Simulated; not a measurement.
# Ge2Er2Co2, a composed functional: a self-consistent calculation at fixed positions

Program: an electronic-structure code (development build), plane waves with its own PAW datasets. The cell is a known structure type with other elements put in, at an estimated volume. It was generated, and needn't be a real material.

## Input

Lengths are in Å, energies in eV and positions fractional. Keys for the starting density, mixing and convergence are left out.

```yaml
crystal:
  lattice:
    - [4.029393, 0.0, 0.0]
    - [0.0, 4.029393, 0.0]
    - [0.0, 0.0, 6.603727]
  atoms:
    - { symbol: Ge, position: [0.0, 0.5, 0.81] }
    - { symbol: Ge, position: [0.5, 0.0, 0.19] }
    - { symbol: Er, position: [0.0, 0.5, 0.31] }
    - { symbol: Er, position: [0.5, 0.0, 0.69] }
    - { symbol: Co, position: [0.0, 0.0, 0.0] }
    - { symbol: Co, position: [0.5, 0.5, 0.0] }
kpoints:
  mp_grid: { grid: [3, 3, 2], shift: [0, 0, 0] }
magnetization:
  spin_polarized: false
scf:
  occupations: { method: fermi_dirac }
hamiltonian:
  pseudopotentials: { kind: paw }
  xc: { exchange: pbe, correlation: pbe, exx: { coeff: 0.415 } }
basis:
  ecutwfc: 420
```

## Result

The hybrid ran on the mesh above. Its free energy and density were then corrected to a 5×5×3 mesh, by adding the change that a PBE run showed between the two meshes.

- Free energy: -43001.2063 eV per cell, -7166.8677 eV per atom (its zero depends on the PAW datasets)
- Valence electrons: 106
- k-points at the start of the run: 6
- Spin: not polarised

Electrons near each atom are the smooth valence density's integral over a sphere (radii in Å: Ge 1.40, Er 1.40, Co 1.39). The spheres may overlap, only waves up to 11 Å⁻¹ are summed, and the values aren't ionic charges.

| Atom | Electrons |
|---|---|
| Ge 1 | 13.29 |
| Ge 2 | 13.29 |
| Er 3 | 20.07 |
| Er 4 | 20.07 |
| Co 5 | 17.00 |
| Co 6 | 17.00 |

Long-wave Fourier components of the smooth valence density, as the integral over the cell of the density times exp(-iG·r), in electrons:

| h k l | d, Å | Re | Im |
|---|---|---|---|
| 0 0 1 | 6.604 | 26.8 | 0.00 |
| 0 1 1 | 3.440 | 0.00 | 10.1 |
| 0 1 -1 | 3.440 | 0.00 | -10.1 |
| 1 0 1 | 3.440 | 0.00 | -10.1 |
| 1 0 -1 | 3.440 | 0.00 | 10.1 |
| 0 0 2 | 3.302 | -11.4 | 0.00 |
| 1 1 0 | 2.849 | -22.5 | 0.00 |
| 1 -1 0 | 2.849 | -22.5 | 0.00 |
| 1 1 1 | 2.616 | 26.9 | 0.00 |
| 1 1 -1 | 2.616 | 26.9 | 0.00 |
| 1 -1 1 | 2.616 | 26.9 | 0.00 |
| 1 -1 -1 | 2.616 | 26.9 | 0.00 |
| 0 1 2 | 2.554 | 0.00 | -29.9 |
| 0 1 -2 | 2.554 | 0.00 | 29.9 |

This state isn't known to be the ground state. Spin polarisation was switched off, and a magnetic state may lie much lower.
